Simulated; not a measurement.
# Sr2MoTaO6, HSE06: a self-consistent calculation at fixed positions

Program: an electronic-structure code (development build), plane waves with its own PAW datasets. The cell is a known structure type with other elements put in, then strained and with its atoms displaced. It was generated, and needn't be a real material.

## Input

Lengths are in Å, energies in eV and positions fractional. Keys for the starting density, mixing and convergence are left out.

```yaml
crystal:
  lattice:
    - [-2.647098, 2.819881, 3.875439]
    - [2.725965, -2.73695, 3.881009]
    - [2.684147, 2.774001, -3.816654]
  atoms:
    - { symbol: Sr, position: [0.248089, 0.753087, 0.506949] }
    - { symbol: Sr, position: [0.759918, 0.249117, 0.5029] }
    - { symbol: Mo, position: [0.998143, 0.001242, 0.994139] }
    - { symbol: Ta, position: [0.495184, 0.494483, 0.998372] }
    - { symbol: O, position: [0.245725, 0.284402, 0.028251] }
    - { symbol: O, position: [0.743074, 0.708984, 0.950138] }
    - { symbol: O, position: [0.199689, 0.234177, 0.503158] }
    - { symbol: O, position: [0.267176, 0.774984, 0.970401] }
    - { symbol: O, position: [0.801669, 0.768941, 0.500237] }
    - { symbol: O, position: [0.731987, 0.232717, 0.030966] }
kpoints:
  mp_grid: { grid: [2, 2, 3], shift: [0, 0, 0] }
magnetization:
  spin_polarized: false
scf:
  occupations: { method: gaussian, width: 0.1016 }
hamiltonian:
  pseudopotentials: { kind: paw }
  xc: hse06
total_charge: -1
basis:
  ecutwfc: 420
```

## Result

The hybrid ran on the mesh above. Its free energy and density were then corrected to a 4×4×5 mesh, by adding the change that a PBE run showed between the two meshes.

- Free energy: -25381.8303 eV per cell, -2538.1830 eV per atom (its zero depends on the PAW datasets)
- Valence electrons: 84
- k-points at the start of the run: 8
- Spin: not polarised

Electrons near each atom are the smooth valence density's integral over a sphere (radii in Å: Sr 1.40, Mo 1.40, Ta 1.40, O 0.95). The spheres may overlap, only waves up to 11 Å⁻¹ are summed, and the values aren't ionic charges.

| Atom | Electrons |
|---|---|
| Sr 1 | 8.19 |
| Sr 2 | 8.20 |
| Mo 3 | 13.99 |
| Ta 4 | 12.40 |
| O 5 | 5.93 |
| O 6 | 5.88 |
| O 7 | 5.89 |
| O 8 | 5.90 |
| O 9 | 5.90 |
| O 10 | 5.91 |

Long-wave Fourier components of the smooth valence density, as its integral over the cell times exp(-iG·r), in electrons:

| h k l | d, Å | Re | Im |
|---|---|---|---|
| 1 0 0 | 4.582 | 3.92 | -0.18 |
| 0 1 -1 | 4.491 | 3.48 | -0.73 |
| 0 1 0 | 4.482 | 1.53 | -0.48 |
| 1 0 -1 | 4.391 | -3.55 | -0.56 |
| 0 0 1 | 3.914 | 15.6 | 1.57 |
| 1 1 -1 | 3.877 | 14.3 | 0.08 |
| 1 -1 0 | 3.863 | 15.7 | 0.30 |
| 1 1 0 | 2.797 | 13.8 | -0.41 |
| 1 -1 1 | 2.796 | 13.2 | 0.58 |
| 0 2 -1 | 2.738 | 13.4 | 0.60 |
| 2 0 -1 | 2.735 | 11.8 | -0.04 |
| 1 1 -2 | 2.713 | 11.9 | 0.54 |
| 1 -1 -1 | 2.704 | 11.7 | -0.90 |
| 1 0 1 | 2.397 | -2.83 | -0.07 |

This state isn't known to be the ground state.
